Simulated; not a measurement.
# Br3CsGe, a composed functional: a self-consistent calculation at fixed positions

Program: an electronic-structure code (development build), plane waves with its own PAW datasets. The cell is a known structure type with other elements put in, at an estimated volume. It was generated, and needn't be a real material.

## Input

Lengths are in Å, energies in eV and positions fractional. Keys for the starting density, mixing and convergence are left out.

```yaml
crystal:
  lattice:
    - [3.943425, 2.276733, 3.337158]
    - [-3.943425, 2.276733, 3.337158]
    - [0.0, -4.553476, 3.337158]
  atoms:
    - { symbol: Br, position: [0.50693, 0.99874, 0.50693] }
    - { symbol: Br, position: [0.50693, 0.50693, 0.99874] }
    - { symbol: Br, position: [0.99874, 0.50693, 0.50693] }
    - { symbol: Cs, position: [0.01, 0.01, 0.01] }
    - { symbol: Ge, position: [0.53943, 0.53943, 0.53943] }
kpoints:
  mp_grid: { grid: [3, 3, 3], shift: [0.0, 0.0, 0.0] }
magnetization:
  spin_polarized: false
scf:
  occupations: { method: fermi_dirac }
  lower_state_search: "off"
hamiltonian:
  pseudopotentials: { kind: paw }
  xc: { exchange: { pbe: 0.18, slater: 0.82 }, correlation: pbesol }
basis:
  ecutwfc: 420
```

## Result

- Free energy: -17757.5115 eV per cell, -3551.5023 eV per atom (its zero depends on the PAW datasets)
- Energy extrapolated to zero smearing: -17757.5115 eV per cell
- Valence electrons: 44
- k-points at the start of the run: 6
- Spin: not polarised

Electrons near each atom are the smooth valence density's integral over a sphere (radii in Å: Br 1.40, Cs 1.40, Ge 1.40). The spheres may overlap, only waves up to 11 Å⁻¹ are summed, and the values aren't ionic charges.

| Atom | Electrons |
|---|---|
| Br 1 | 6.02 |
| Br 2 | 6.02 |
| Br 3 | 6.02 |
| Cs 4 | 6.65 |
| Ge 5 | 12.51 |

Long-wave Fourier components of the smooth valence density, as its integral over the cell times exp(-iG·r), in electrons:

| h k l | d, Å | Re | Im |
|---|---|---|---|
| 0 0 1 | 5.642 | -11.0 | 3.10 |
| 0 1 0 | 5.642 | -11.0 | 3.10 |
| 1 0 0 | 5.642 | -11.0 | 3.10 |
| 1 1 0 | 4.037 | 9.95 | -5.86 |
| 0 1 1 | 4.037 | 9.95 | -5.86 |
| 1 0 1 | 4.037 | 9.95 | -5.86 |
| 0 1 -1 | 3.943 | 11.2 | 0.00 |
| 1 0 -1 | 3.943 | 11.2 | 0.00 |
| 1 -1 0 | 3.943 | 11.2 | 0.00 |
| 1 1 1 | 3.337 | 6.24 | 5.34 |
| 1 1 -1 | 3.232 | 3.44 | 1.96 |
| 1 -1 1 | 3.232 | 3.44 | 1.96 |
| 1 -1 -1 | 3.232 | 3.44 | -1.96 |
| 0 0 2 | 2.821 | 18.2 | -5.05 |

This state isn't known to be the ground state.
